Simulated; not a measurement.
# Fe2Ti2O6, PBE: a self-consistent calculation at fixed positions

Program: an electronic-structure code (development build), plane waves with its own PAW datasets. The cell is a known structure type with other elements put in, at an estimated volume. It was generated, and needn't be a real material.

## Input

Lengths are in Å, energies in eV and positions fractional. Keys for the starting density, mixing and convergence are left out.

```yaml
crystal:
  lattice:
    - [2.482599, 4.299987, 0.0]
    - [-2.482599, 4.299987, 0.0]
    - [-2.482599, 1.433326, 4.550608]
  atoms:
    - { symbol: Fe, position: [0.35986, 0.28028, 0.07958] }
    - { symbol: Fe, position: [0.64014, 0.71972, 0.92042] }
    - { symbol: Ti, position: [0.1459, 0.7082, 0.4377] }
    - { symbol: Ti, position: [0.8541, 0.2918, 0.5623] }
    - { symbol: O, position: [0.5649, 0.21076, 0.73725] }
    - { symbol: O, position: [0.22434, 0.82765, 0.73725] }
    - { symbol: O, position: [0.94801, 0.48709, 0.73725] }
    - { symbol: O, position: [0.4351, 0.78924, 0.26275] }
    - { symbol: O, position: [0.77566, 0.17235, 0.26275] }
    - { symbol: O, position: [0.05199, 0.51291, 0.26275] }
kpoints:
  mp_grid: { grid: [5, 5, 4], shift: [0.0, 0.0, 0.0] }
magnetization:
  spin_polarized: true
  magnetic_field: 9.01
scf:
  occupations: { method: fermi_dirac }
hamiltonian:
  pseudopotentials: { kind: paw }
  xc: pbe
basis:
  ecutwfc: 420
```

## Result

- Free energy: -17371.5803 eV per cell, -1737.1580 eV per atom (its zero depends on the PAW datasets)
- Energy extrapolated to zero smearing: -17371.5093 eV per cell
- Valence electrons: 92
- k-points at the start of the run: 51
- Spin: collinear
- Total spin moment of the cell: about 8.0 μB

Electrons near each atom are the smooth valence density's integral over a sphere (radii in Å: Fe 1.40, Ti 1.40, O 0.95). The spheres may overlap, only waves up to 11 Å⁻¹ are summed, and the values aren't ionic charges. The spin moments are the program's own, from other spheres that don't overlap.

| Atom | Electrons | Spin moment, μB |
|---|---|---|
| Fe 1 | 15.77 | 3.27 |
| Fe 2 | 15.77 | 3.27 |
| Ti 3 | 12.53 | 0.04 |
| Ti 4 | 12.53 | 0.04 |
| O 5 | 5.81 | 0.10 |
| O 6 | 5.81 | 0.10 |
| O 7 | 5.81 | 0.10 |
| O 8 | 5.81 | 0.10 |
| O 9 | 5.81 | 0.10 |
| O 10 | 5.81 | 0.10 |

Long-wave Fourier components of the smooth valence density, as its integral over the cell times exp(-iG·r), in electrons:

| h k l | d, Å | Re | Im |
|---|---|---|---|
| 0 0 1 | 4.551 | 3.91 | 0.00 |
| 1 1 0 | 4.101 | -3.86 | 0.00 |
| 0 1 1 | 4.101 | -3.86 | 0.00 |
| 1 0 0 | 4.101 | -3.86 | 0.00 |
| 1 0 -1 | 3.638 | -11.8 | 0.00 |
| 1 1 1 | 3.638 | -11.8 | 0.00 |
| 0 1 0 | 3.638 | -11.8 | 0.00 |
| 0 1 2 | 2.673 | -28.9 | 0.00 |
| 1 1 -1 | 2.673 | -28.9 | 0.00 |
| 1 0 1 | 2.673 | -28.9 | 0.00 |
| 1 2 1 | 2.483 | 21.1 | 0.00 |
| 2 1 0 | 2.483 | 21.1 | 0.00 |
| 1 -1 -1 | 2.483 | 21.1 | 0.00 |
| 0 1 -1 | 2.305 | 3.29 | 0.00 |

This state isn't known to be the ground state.
